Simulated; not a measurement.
# Os2O4, PBE +U: a self-consistent calculation at fixed positions

Program: an electronic-structure code (development build), plane waves with its own PAW datasets. The cell is a known structure type with other elements put in, at an estimated volume. It was generated, and needn't be a real material.

## Input

Lengths are in Å, energies in eV and positions fractional. Keys for the starting density, mixing and convergence are left out.

```yaml
crystal:
  lattice:
    - [4.65707719, 0.0, 0.0]
    - [0.0, 4.65707719, 0.0]
    - [0.0, 0.0, 3.0613375]
  atoms:
    - { symbol: Os, position: [0.0, 0.0, 0.0], spin: 2.0 }
    - { symbol: Os, position: [0.5, 0.5, 0.5], spin: 2.0 }
    - { symbol: O, position: [0.304, 0.304, 0.0] }
    - { symbol: O, position: [0.696, 0.696, 0.0] }
    - { symbol: O, position: [0.804, 0.196, 0.5] }
    - { symbol: O, position: [0.196, 0.804, 0.5] }
kpoints:
  mp_grid: { grid: [4, 4, 6], shift: [0.0, 0.0, 0.5] }
magnetization:
  spin_polarized: true
scf:
  occupations: { method: fermi_dirac }
hamiltonian:
  pseudopotentials: { kind: paw }
  xc: pbe
  hubbard:
    sites: [{ species: Os, l: d, u_eff: 3.45 }]
    projectors: all-electron-ortho-atomic
basis:
  ecutwfc: 420
```

## Result

- Free energy: -25028.2355 eV per cell, -4171.3726 eV per atom (its zero depends on the PAW datasets)
- Energy extrapolated to zero smearing: -25028.2335 eV per cell
- Valence electrons: 56
- k-points at the start of the run: 48 (the crystal's symmetry wasn't imposed)
- Spin: collinear
- Total spin moment of the cell: about 0.0 μB

Electrons near each atom are the smooth valence density's integral over a sphere (radii in Å: Os 1.40, O 0.95). The spheres may overlap, only waves up to 11 Å⁻¹ are summed, and the values aren't ionic charges. The spin moments are the program's own, from other spheres that don't overlap.

| Atom | Electrons | Spin moment, μB |
|---|---|---|
| Os 1 | 15.28 | 0.91 |
| Os 2 | 15.28 | -0.91 |
| O 3 | 5.79 | -0.03 |
| O 4 | 5.79 | -0.03 |
| O 5 | 5.79 | 0.03 |
| O 6 | 5.79 | 0.03 |

Long-wave Fourier components of the smooth valence density, as its integral over the cell times exp(-iG·r), in electrons:

| h k l | d, Å | Re | Im |
|---|---|---|---|
| 1 1 0 | 3.293 | 21.4 | 0.00 |
| 1 -1 0 | 3.293 | 21.4 | 0.00 |
| 0 1 1 | 2.558 | 9.72 | 0.00 |
| 0 1 -1 | 2.558 | 9.72 | 0.00 |
| 1 0 1 | 2.558 | 9.72 | 0.00 |
| 1 0 -1 | 2.558 | 9.72 | 0.00 |
| 0 2 0 | 2.329 | 2.08 | 0.00 |
| 2 0 0 | 2.329 | 2.08 | 0.00 |
| 1 1 1 | 2.242 | -12.2 | 0.00 |
| 1 1 -1 | 2.242 | -12.2 | 0.00 |
| 1 -1 1 | 2.242 | 12.2 | 0.00 |
| 1 -1 -1 | 2.242 | 12.2 | 0.00 |
| 1 2 0 | 2.083 | 7.74 | 0.00 |
| 1 -2 0 | 2.083 | -7.74 | 0.00 |

This state isn't known to be the ground state.
